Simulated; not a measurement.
# SiCaO4Li2, r2SCAN: a self-consistent calculation at fixed positions

Program: an electronic-structure code (development build), plane waves with its own PAW datasets. The cell is strained, with displaced atoms. It was generated, and needn't be a real material.

## Input

Lengths are in Å, energies in eV and positions fractional. Keys for the starting density, mixing and convergence are left out.

```yaml
crystal:
  lattice:
    - [-2.629443, 2.554116, 3.372825]
    - [2.583877, -2.484237, 3.282993]
    - [2.631468, 2.486263, -3.318449]
  atoms:
    - { symbol: Si, position: [0.997116, 0.001008, 0.998446] }
    - { symbol: Ca, position: [0.507105, 0.502846, 0.00925] }
    - { symbol: O, position: [0.330921, 0.337339, 0.383367] }
    - { symbol: O, position: [0.662811, 0.037967, 0.999232] }
    - { symbol: O, position: [0.957353, 0.956817, 0.621201] }
    - { symbol: O, position: [0.038382, 0.658766, 0.987379] }
    - { symbol: Li, position: [0.748253, 0.251193, 0.512112] }
    - { symbol: Li, position: [0.247495, 0.749793, 0.496504] }
kpoints:
  mp_grid: { grid: [5, 5, 5], shift: [0.5, 0.0, 0.0] }
magnetization:
  spin_polarized: false
scf:
  occupations: { method: fermi_dirac, width: 0.0195 }
  lower_state_search: "off"
hamiltonian:
  pseudopotentials: { kind: paw }
  xc: r2scan
basis:
  ecutwfc: 500
```

## Result

- Free energy: -5157.9341 eV per cell, -644.7418 eV per atom (its zero depends on the PAW datasets)
- Energy extrapolated to zero smearing: -5157.9341 eV per cell
- Valence electrons: 44
- k-points at the start of the run: 63
- Spin: not polarised

Electrons near each atom are the smooth valence density's integral over a sphere (radii in Å: Si 1.40, Ca 1.40, O 0.95, Li 1.40). The spheres may overlap, only waves up to 11 Å⁻¹ are summed, and the values aren't ionic charges.

| Atom | Electrons |
|---|---|
| Si 1 | 6.41 |
| Ca 2 | 8.42 |
| O 3 | 5.82 |
| O 4 | 5.82 |
| O 5 | 5.83 |
| O 6 | 5.84 |
| Li 7 | 3.61 |
| Li 8 | 3.55 |

Long-wave Fourier components of the smooth valence density, as the integral over the cell of the density times exp(-iG·r), in electrons:

| h k l | d, Å | Re | Im |
|---|---|---|---|
| 1 0 -1 | 4.132 | -0.39 | -0.03 |
| 0 1 0 | 4.078 | -0.58 | 0.22 |
| 1 0 0 | 4.059 | -0.24 | 0.37 |
| 0 1 -1 | 3.977 | -0.39 | 0.05 |
| 0 0 1 | 3.626 | 6.43 | 0.30 |
| 1 -1 0 | 3.622 | 6.60 | 0.08 |
| 1 1 -1 | 3.327 | -1.81 | -0.25 |
| 1 -1 -1 | 2.607 | -3.37 | 0.44 |
| 1 -1 1 | 2.520 | -2.63 | -0.62 |
| 2 0 -1 | 2.481 | 8.33 | -13.3 |
| 1 1 0 | 2.459 | 7.46 | 12.7 |
| 1 1 -2 | 2.444 | 7.94 | 13.8 |
| 0 2 -1 | 2.421 | 7.91 | -12.5 |
| 2 -1 -1 | 2.201 | -6.62 | -6.55 |

This state isn't known to be the ground state.
